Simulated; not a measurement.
# Y2Ge2K2S8, PBE: a self-consistent calculation at fixed positions

Program: an electronic-structure code (development build), plane waves with its own PAW datasets. The cell is a slab in vacuum. It was generated, and needn't be a real material.

## Input

Lengths are in Å, energies in eV and positions fractional. Keys for the starting density, mixing and convergence are left out.

```yaml
crystal:
  lattice:
    - [6.498779, 0.0, 0.0]
    - [2.602935, 8.523448, 0.0]
    - [0.0, 0.0, 18.966203]
  atoms:
    - { symbol: "Y", position: [0.807689, 0.547513, 0.2239] }
    - { symbol: "Y", position: [0.232562, 0.456274, 0.041605] }
    - { symbol: Ge, position: [0.247601, 0.66617, 0.239956] }
    - { symbol: Ge, position: [0.782185, 0.318137, 0.054004] }
    - { symbol: K, position: [0.765453, 0.051122, 0.231424] }
    - { symbol: K, position: [0.270262, 0.935341, 0.044334] }
    - { symbol: S, position: [0.463951, 0.824502, 0.237348] }
    - { symbol: S, position: [0.595198, 0.163035, 0.056871] }
    - { symbol: S, position: [0.020231, 0.707856, 0.325789] }
    - { symbol: S, position: [0.044102, 0.266161, 0.145335] }
    - { symbol: S, position: [0.028582, 0.699368, 0.13965] }
    - { symbol: S, position: [0.040588, 0.277604, 0.32521] }
    - { symbol: S, position: [0.473522, 0.422564, 0.258613] }
    - { symbol: S, position: [0.570085, 0.579135, 0.078447] }
kpoints:
  mp_grid: { grid: [3, 2, 1], shift: [0.0, 0.5, 0.0] }
magnetization:
  spin_polarized: false
scf:
  occupations: { method: gaussian, width: 0.0338 }
  lower_state_search: "off"
hamiltonian:
  pseudopotentials: { kind: paw }
  xc: pbe
basis:
  ecutwfc: 420
```

## Result

- Free energy: -26588.8407 eV per cell, -1899.2029 eV per atom (its zero depends on the PAW datasets)
- Energy extrapolated to zero smearing: -26588.8326 eV per cell
- Valence electrons: 116
- k-points at the start of the run: 3
- Spin: not polarised

Electrons near each atom are the smooth valence density's integral over a sphere (radii in Å: Y 1.40, Ge 1.40, K 1.40, S 1.32). The spheres may overlap, only waves up to 11 Å⁻¹ are summed, and the values aren't ionic charges.

| Atom | Electrons |
|---|---|
| Y 1 | 8.71 |
| Y 2 | 8.64 |
| Ge 3 | 13.30 |
| Ge 4 | 13.14 |
| K 5 | 7.79 |
| K 6 | 7.78 |
| S 7 | 5.28 |
| S 8 | 5.40 |
| S 9 | 5.28 |
| S 10 | 5.21 |
| S 11 | 5.34 |
| S 12 | 4.88 |
| S 13 | 5.25 |
| S 14 | 5.26 |

Long-wave Fourier components of the smooth valence density, as the integral over the cell of the density times exp(-iG·r), in electrons:

| h k l | d, Å | Re | Im |
|---|---|---|---|
| 0 0 1 | 18.966 | 48.0 | -79.4 |
| 0 0 2 | 9.483 | -17.5 | -34.9 |
| 0 1 0 | 8.523 | -24.4 | 0.04 |
| 0 1 1 | 7.774 | 0.01 | 6.15 |
| 0 1 -1 | 7.774 | -18.4 | -28.8 |
| 0 1 2 | 6.339 | 0.21 | -15.8 |
| 0 1 -2 | 6.339 | 10.2 | -30.2 |
| 0 0 3 | 6.322 | 12.1 | 1.75 |
| 1 0 0 | 6.215 | 7.37 | -1.58 |
| 1 1 0 | 5.911 | 17.9 | -0.54 |
| 1 0 1 | 5.906 | -4.32 | -5.57 |
| 1 0 -1 | 5.906 | -2.60 | 9.40 |
| 1 1 1 | 5.643 | 13.1 | -16.6 |
| 1 1 -1 | 5.643 | 7.99 | 5.66 |

This state isn't known to be the ground state.
